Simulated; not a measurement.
# CdSe, PBE: a self-consistent calculation at fixed positions

Program: an electronic-structure code (development build), plane waves with its own PAW datasets. The cell is a slab in vacuum. It was generated, and needn't be a real material.

## Input

Lengths are in Å, energies in eV and positions fractional. Keys for the starting density, mixing and convergence are left out.

```yaml
crystal:
  lattice:
    - [4.40004, 0.0, 0.0]
    - [-0.057162, -4.266397, 0.0]
    - [0.0, 0.0, 18.32779209]
  atoms:
    - { symbol: Cd, position: [0.660509, 0.4471, 0.53721367] }
    - { symbol: Se, position: [0.112695, 0.333869, 0.46278633] }
kpoints:
  mp_grid: { grid: [4, 4, 1], shift: [0.5, 0.0, 0.0] }
magnetization:
  spin_polarized: false
scf:
  occupations: { method: fermi_dirac }
hamiltonian:
  pseudopotentials: { kind: paw }
  xc: pbe
basis:
  ecutwfc: 420
efield:
  axis: 3
  dipole_correction: true
```

## Result

- Free energy: -13722.9162 eV per cell, -6861.4581 eV per atom (its zero depends on the PAW datasets)
- Energy extrapolated to zero smearing: -13722.9031 eV per cell
- Valence electrons: 36
- k-points at the start of the run: 8
- Spin: not polarised

Electrons near each atom are the smooth valence density's integral over a sphere (radii in Å: Cd 1.40, Se 1.40). The spheres may overlap, only waves up to 11 Å⁻¹ are summed, and the values aren't ionic charges.

| Atom | Electrons |
|---|---|
| Cd 1 | 18.62 |
| Se 2 | 14.84 |

Long-wave Fourier components of the smooth valence density, as its integral over the cell times exp(-iG·r), in electrons:

| h k l | d, Å | Re | Im |
|---|---|---|---|
| 0 0 1 | 18.328 | -34.6 | 0.83 |
| 0 0 2 | 9.164 | 30.6 | -1.59 |
| 0 0 3 | 6.109 | -24.8 | 2.18 |
| 0 0 4 | 4.582 | 17.9 | -2.58 |
| 1 0 0 | 4.400 | 1.50 | 5.04 |
| 1 0 1 | 4.278 | -6.49 | -9.11 |
| 1 0 -1 | 4.278 | 3.63 | -0.62 |
| 0 1 0 | 4.266 | -21.7 | -16.4 |
| 0 1 1 | 4.155 | 19.6 | 13.9 |
| 0 1 -1 | 4.155 | 22.2 | 17.8 |
| 1 0 2 | 3.966 | 10.8 | 12.4 |
| 1 0 -2 | 3.966 | -8.32 | -3.66 |
| 0 1 2 | 3.868 | -16.1 | -10.4 |
| 0 1 -2 | 3.868 | -21.1 | -17.9 |

This state isn't known to be the ground state.
